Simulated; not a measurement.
# ErP, revPBE: a self-consistent calculation at fixed positions

Program: an electronic-structure code (development build), plane waves with its own PAW datasets. The cell is a known structure type with other elements put in, at an estimated volume. It was generated, and needn't be a real material.

## Input

Lengths are in Å, energies in eV and positions fractional. Keys for the starting density, mixing and convergence are left out.

```yaml
crystal:
  lattice:
    - [0.0, 2.769372, 2.769372]
    - [2.769372, 0.0, 2.769372]
    - [2.769372, 2.769372, 0.0]
  atoms:
    - { symbol: Er, position: [0.0, 0.0, 0.0] }
    - { symbol: P, position: [0.5, 0.5, 0.5] }
kpoints:
  mp_grid: { grid: [6, 6, 6], shift: [0.0, 0.0, 0.0] }
magnetization:
  spin_polarized: false
scf:
  occupations: { method: fermi_dirac }
  lower_state_search: "off"
hamiltonian:
  pseudopotentials: { kind: paw }
  xc: revpbe
basis:
  ecutwfc: 420
```

## Result

- Free energy: -12854.9630 eV per cell, -6427.4815 eV per atom (its zero depends on the PAW datasets)
- Energy extrapolated to zero smearing: -12854.7019 eV per cell
- Valence electrons: 27
- k-points at the start of the run: 16
- Spin: not polarised

Electrons near each atom are the smooth valence density's integral over a sphere (radii in Å: Er 1.40, P 1.39). The spheres may overlap, only waves up to 11 Å⁻¹ are summed, and the values aren't ionic charges.

| Atom | Electrons |
|---|---|
| Er 1 | 20.06 |
| P 2 | 4.64 |

Long-wave Fourier components of the smooth valence density, as its integral over the cell times exp(-iG·r), in electrons:

| h k l | d, Å | Re | Im |
|---|---|---|---|
| 0 0 1 | 3.198 | 13.0 | 0.00 |
| 0 1 0 | 3.198 | 13.0 | 0.00 |
| 1 0 0 | 3.198 | 13.0 | 0.00 |
| 1 1 1 | 3.198 | 13.0 | 0.00 |
| 0 1 1 | 2.769 | 15.2 | 0.00 |
| 1 0 1 | 2.769 | 15.2 | 0.00 |
| 1 1 0 | 2.769 | 15.2 | 0.00 |
| 0 1 -1 | 1.958 | 10.2 | 0.00 |
| 1 0 -1 | 1.958 | 10.2 | 0.00 |
| 1 1 2 | 1.958 | 10.2 | 0.00 |
| 1 2 1 | 1.958 | 10.2 | 0.00 |
| 1 -1 0 | 1.958 | 10.2 | 0.00 |
| 2 1 1 | 1.958 | 10.2 | 0.00 |
| 0 1 2 | 1.670 | 8.14 | 0.00 |

This state isn't known to be the ground state.
